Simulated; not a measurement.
# ErS2Tl, PBE +U: a self-consistent calculation at fixed positions

Program: an electronic-structure code (development build), plane waves with its own PAW datasets. The cell is strained, with displaced atoms. It was generated, and needn't be a real material.

## Input

Lengths are in Å, energies in eV and positions fractional. Keys for the starting density, mixing and convergence are left out.

```yaml
crystal:
  lattice:
    - [2.014767, 3.440056, 0.019519]
    - [-1.943009, 3.398626, 0.001521]
    - [0.010069, -2.256621, 7.384213]
  atoms:
    - { symbol: Er, position: [0.93443, 0.999931, 0.958717] }
    - { symbol: S, position: [0.286507, 0.172509, 0.831348] }
    - { symbol: S, position: [0.676137, 0.658623, 0.172371] }
    - { symbol: Tl, position: [0.480805, 0.441028, 0.492616] }
kpoints:
  mp_grid: { grid: [5, 5, 3], shift: [0.5, 0.0, 0.5] }
magnetization:
  spin_polarized: true
scf:
  occupations: { method: fermi_dirac }
hamiltonian:
  pseudopotentials: { kind: paw }
  xc: pbe
  hubbard:
    projectors: all-electron-ortho-atomic
    sites: [{ species: Er, l: f, u_eff: 3.44 }]
basis:
  ecutwfc: 420
```

## Result

- Free energy: -25339.2161 eV per cell, -6334.8040 eV per atom (its zero depends on the PAW datasets)
- Energy extrapolated to zero smearing: -25339.2150 eV per cell
- Valence electrons: 47
- k-points at the start of the run: 38
- Spin: collinear
- Total spin moment of the cell: about 3.0 μB

Electrons near each atom are the smooth valence density's integral over a sphere (radii in Å: Er 1.40, S 1.32, Tl 1.40). The spheres may overlap, only waves up to 11 Å⁻¹ are summed, and the values aren't ionic charges. The spin moments are the program's own, from other spheres that don't overlap.

| Atom | Electrons | Spin moment, μB |
|---|---|---|
| Er 1 | 20.20 | 2.91 |
| S 2 | 5.67 | 0.00 |
| S 3 | 5.34 | 0.02 |
| Tl 4 | 11.14 | 0.00 |

Eigenvalues of the Hubbard occupation matrices (spin up; spin down):

- Er 1 4f: 1.00 1.00 1.00 1.00 1.00 1.00 1.00; 0.01 0.03 0.06 1.00 1.00 1.00 1.00

Long-wave Fourier components of the smooth valence density, as its integral over the cell times exp(-iG·r), in electrons:

| h k l | d, Å | Re | Im |
|---|---|---|---|
| 0 0 1 | 7.391 | 13.1 | 4.49 |
| 0 0 2 | 3.695 | 18.5 | 8.88 |
| 1 0 0 | 3.421 | 4.21 | 4.99 |
| 1 1 -1 | 3.376 | 7.66 | -1.42 |
| 0 1 0 | 3.353 | 7.98 | -3.00 |
| 1 0 -1 | 3.289 | 16.5 | 2.11 |
| 1 1 0 | 3.272 | 16.0 | 6.16 |
| 0 1 -1 | 3.250 | 17.0 | -4.37 |
| 1 0 1 | 2.947 | 21.3 | 10.3 |
| 1 1 -2 | 2.902 | 23.4 | 3.74 |
| 0 1 1 | 2.889 | 23.4 | 8.42 |
| 1 1 1 | 2.716 | 2.47 | 3.12 |
| 1 0 -2 | 2.712 | 4.50 | -1.95 |
| 0 1 -2 | 2.701 | 2.70 | -10.3 |

This state isn't known to be the ground state. An open f shell has many self-consistent states, and a run often ends in a higher one.
